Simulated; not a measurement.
# FeF6Rb2K, r2SCAN: a self-consistent calculation at fixed positions

Program: an electronic-structure code (development build), plane waves with its own PAW datasets. The cell is strained, with displaced atoms. It was generated, and needn't be a real material.

## Input

Lengths are in Å, energies in eV and positions fractional. Keys for the starting density, mixing and convergence are left out.

```yaml
crystal:
  lattice:
    - [0.006821, 4.451149, 4.546211]
    - [4.449619, -0.039599, 4.592631]
    - [4.415091, 4.463041, -0.00507]
  atoms:
    - { symbol: Fe, position: [0.970268, 0.013459, 0.012777] }
    - { symbol: F, position: [0.786769, 0.19598, 0.240502] }
    - { symbol: F, position: [0.226866, 0.757358, 0.169251] }
    - { symbol: F, position: [0.209243, 0.778952, 0.826477] }
    - { symbol: F, position: [0.740963, 0.232931, 0.745941] }
    - { symbol: F, position: [0.195195, 0.173188, 0.821196] }
    - { symbol: F, position: [0.775077, 0.771135, 0.240246] }
    - { symbol: Rb, position: [0.279631, 0.198202, 0.266086] }
    - { symbol: Rb, position: [0.72506, 0.748519, 0.753084] }
    - { symbol: K, position: [0.456269, 0.529296, 0.521532] }
kpoints:
  mp_grid: { grid: [4, 4, 4], shift: [0.5, 0.0, 0.0] }
magnetization:
  spin_polarized: false
scf:
  occupations: { method: methfessel_paxton, width: 0.0186 }
  lower_state_search: "off"
hamiltonian:
  pseudopotentials: { kind: paw }
  xc: r2scan
basis:
  ecutwfc: 500
```

## Result

- Free energy: -17450.8624 eV per cell, -1745.0862 eV per atom (its zero depends on the PAW datasets)
- Energy extrapolated to zero smearing: -17450.8622 eV per cell
- Valence electrons: 85
- k-points at the start of the run: 32
- Spin: not polarised

Electrons near each atom are the smooth valence density's integral over a sphere (radii in Å: Fe 1.40, F 0.96, Rb 1.40, K 1.40). The spheres may overlap, only waves up to 11 Å⁻¹ are summed, and the values aren't ionic charges.

| Atom | Electrons |
|---|---|
| Fe 1 | 16.64 |
| F 2 | 6.74 |
| F 3 | 6.73 |
| F 4 | 6.74 |
| F 5 | 6.69 |
| F 6 | 6.76 |
| F 7 | 6.70 |
| Rb 8 | 7.44 |
| Rb 9 | 7.44 |
| K 10 | 7.92 |

Long-wave Fourier components of the smooth valence density, as its integral over the cell times exp(-iG·r), in electrons:

| h k l | d, Å | Re | Im |
|---|---|---|---|
| 0 1 0 | 5.232 | 17.2 | 1.52 |
| 0 0 1 | 5.179 | 15.9 | -0.65 |
| 1 1 1 | 5.172 | 17.5 | 1.70 |
| 1 0 0 | 5.162 | 11.5 | 1.15 |
| 1 1 0 | 4.572 | 22.9 | 0.08 |
| 1 0 1 | 4.477 | 21.6 | -5.02 |
| 0 1 1 | 4.429 | 21.3 | -0.58 |
| 0 1 -1 | 3.217 | 16.9 | 4.00 |
| 1 2 1 | 3.196 | 16.9 | 3.16 |
| 2 1 1 | 3.180 | 17.2 | -3.83 |
| 1 0 -1 | 3.167 | 16.6 | -1.27 |
| 1 -1 0 | 3.158 | 14.2 | 2.87 |
| 1 1 2 | 3.139 | 19.4 | -5.87 |
| 1 2 0 | 2.761 | 1.72 | -2.51 |

This state isn't known to be the ground state.
